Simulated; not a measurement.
# Bi2Cl3Cu2S2, a composed functional: a self-consistent calculation at fixed positions

Program: an electronic-structure code (development build), plane waves with its own PAW datasets. The cell is a crystal's, with a point defect. It was generated, and needn't be a real material.

## Input

Lengths are in Å, energies in eV and positions fractional. Keys for the starting density, mixing and convergence are left out.

```yaml
crystal:
  lattice:
    - [3.950324, 0.035023, 0.011979]
    - [1.918749, -6.37791, -0.023127]
    - [-0.025947, -0.039154, -8.54126]
  atoms:
    - { symbol: Bi, position: [0.337277, 0.410896, 0.766816] }
    - { symbol: Bi, position: [0.628994, 0.582383, 0.221423] }
    - { symbol: Cl, position: [0.330298, 0.260775, 0.395355] }
    - { symbol: Cl, position: [0.693967, 0.71624, 0.941783] }
    - { symbol: Cl, position: [0.633838, 0.667277, 0.570289] }
    - { symbol: Cu, position: [0.062355, 0.006816, 0.469891] }
    - { symbol: Cu, position: [0.083385, 0.995099, 0.001244] }
    - { symbol: S, position: [0.943428, 0.160603, 0.753422] }
    - { symbol: S, position: [0.04005, 0.888885, 0.24954] }
kpoints:
  mp_grid: { grid: [5, 3, 2], shift: [0.0, 0.5, 0.0] }
magnetization:
  spin_polarized: false
scf:
  occupations: { method: fermi_dirac }
  lower_state_search: "off"
hamiltonian:
  pseudopotentials: { kind: paw }
  xc:
    exchange: { pbe: { weight: 1.0, kappa: 1.028, mu: 0.1197 } }
    correlation: pbe
basis:
  ecutwfc: 420
```

## Result

- Free energy: -42545.0375 eV per cell, -4727.2264 eV per atom (its zero depends on the PAW datasets)
- Energy extrapolated to zero smearing: -42544.9852 eV per cell
- Valence electrons: 101
- k-points at the start of the run: 16
- Spin: not polarised

Electrons near each atom are the smooth valence density's integral over a sphere (radii in Å: Bi 1.40, Cl 1.28, Cu 1.40, S 1.32). The spheres may overlap, only waves up to 11 Å⁻¹ are summed, and the values aren't ionic charges.

| Atom | Electrons |
|---|---|
| Bi 1 | 12.70 |
| Bi 2 | 12.63 |
| Cl 3 | 6.18 |
| Cl 4 | 6.20 |
| Cl 5 | 6.14 |
| Cu 6 | 18.57 |
| Cu 7 | 18.35 |
| S 8 | 5.36 |
| S 9 | 5.47 |

Long-wave Fourier components of the smooth valence density, as its integral over the cell times exp(-iG·r), in electrons:

| h k l | d, Å | Re | Im |
|---|---|---|---|
| 0 0 1 | 8.541 | -0.67 | -2.34 |
| 0 1 0 | 6.394 | 15.7 | 3.39 |
| 0 1 1 | 5.141 | 10.2 | 0.89 |
| 0 1 -1 | 5.097 | -11.6 | 12.2 |
| 0 0 2 | 4.270 | 11.9 | 8.78 |
| 1 0 0 | 3.793 | 16.8 | -11.3 |
| 1 1 0 | 3.755 | 27.4 | -18.7 |
| 0 1 2 | 3.566 | 45.9 | 12.9 |
| 0 1 -2 | 3.537 | 31.2 | -2.10 |
| 1 0 -1 | 3.477 | -5.31 | 4.10 |
| 1 0 1 | 3.456 | 6.51 | 0.22 |
| 1 1 -1 | 3.442 | 12.5 | 3.10 |
| 1 1 1 | 3.434 | -10.4 | -6.72 |
| 0 2 0 | 3.197 | 27.7 | -4.03 |

This state isn't known to be the ground state.
